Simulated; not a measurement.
# Sb4Te8Sn2, a composed functional: a self-consistent calculation at fixed positions

Program: an electronic-structure code (development build), plane waves with its own PAW datasets. The cell is a slab in vacuum. It was generated, and needn't be a real material.

## Input

Lengths are in Å, energies in eV and positions fractional. Keys for the starting density, mixing and convergence are left out.

```yaml
crystal:
  lattice:
    - [4.362339, 0.0, 0.0]
    - [-0.17364, 13.826612, 0.0]
    - [0.0, 0.0, 23.68146724]
  atoms:
    - { symbol: Sb, position: [0.40882, 0.706939, 0.35893046] }
    - { symbol: Sb, position: [0.949748, 0.763488, 0.51306211] }
    - { symbol: Sb, position: [0.387464, 0.326862, 0.4010092] }
    - { symbol: Sb, position: [0.999812, 0.367347, 0.55312731] }
    - { symbol: Te, position: [0.90047, 0.571222, 0.41750147] }
    - { symbol: Te, position: [0.472371, 0.644862, 0.58112265] }
    - { symbol: Te, position: [0.441754, 0.484429, 0.48221155] }
    - { symbol: Te, position: [0.014404, 0.541828, 0.64106954] }
    - { symbol: Sn, position: [0.886415, 0.999658, 0.38131951] }
    - { symbol: Sn, position: [0.48482, 0.056744, 0.52942047] }
    - { symbol: Te, position: [0.969418, 0.184798, 0.46928299] }
    - { symbol: Te, position: [0.50353, 0.236794, 0.62343164] }
    - { symbol: Te, position: [0.453311, 0.894856, 0.45184205] }
    - { symbol: Te, position: [0.989522, 0.936606, 0.59860751] }
kpoints:
  mp_grid: { grid: [4, 2, 1], shift: [0.5, 0.0, 0.0] }
magnetization:
  spin_polarized: false
scf:
  occupations: { method: cold, width: 0.0684 }
  lower_state_search: "off"
hamiltonian:
  pseudopotentials: { kind: paw }
  xc: { exchange: pbe, correlation: vwn5 }
efield:
  axis: 3
  dipole_correction: true
  amplitude: -0.197
basis:
  ecutwfc: 420
```

## Result

- Free energy: -94653.7170 eV per cell, -6760.9798 eV per atom (its zero depends on the PAW datasets)
- Energy extrapolated to zero smearing: -94653.7086 eV per cell
- Valence electrons: 216
- k-points at the start of the run: 4
- Spin: not polarised

Electrons near each atom are the smooth valence density's integral over a sphere (radii in Å: Sb 1.40, Te 1.40, Sn 1.40). The spheres may overlap, only waves up to 11 Å⁻¹ are summed, and the values aren't ionic charges.

| Atom | Electrons |
|---|---|
| Sb 1 | 12.87 |
| Sb 2 | 12.94 |
| Sb 3 | 12.90 |
| Sb 4 | 12.87 |
| Te 5 | 14.04 |
| Te 6 | 14.04 |
| Te 7 | 14.14 |
| Te 8 | 14.03 |
| Sn 9 | 12.04 |
| Sn 10 | 12.10 |
| Te 11 | 14.05 |
| Te 12 | 13.96 |
| Te 13 | 14.11 |
| Te 14 | 14.01 |

Long-wave Fourier components of the smooth valence density, as its integral over the cell times exp(-iG·r), in electrons:

| h k l | d, Å | Re | Im |
|---|---|---|---|
| 0 0 1 | 23.681 | -182 | 2.17 |
| 0 1 0 | 13.827 | -12.8 | 7.48 |
| 0 1 1 | 11.940 | 16.4 | -10.7 |
| 0 1 -1 | 11.940 | 0.35 | 1.57 |
| 0 0 2 | 11.841 | 100 | -2.06 |
| 0 1 2 | 8.994 | -6.71 | 4.46 |
| 0 1 -2 | 8.994 | 9.48 | -7.54 |
| 0 0 3 | 7.894 | -16.1 | -0.77 |
| 0 2 0 | 6.913 | 9.56 | -6.47 |
| 0 1 3 | 6.855 | -9.28 | 6.06 |
| 0 1 -3 | 6.855 | -8.32 | 4.78 |
| 0 2 1 | 6.636 | -5.75 | 6.14 |
| 0 2 -1 | 6.636 | -11.5 | -1.21 |
| 0 2 2 | 5.970 | 1.73 | 4.12 |

This state isn't known to be the ground state.
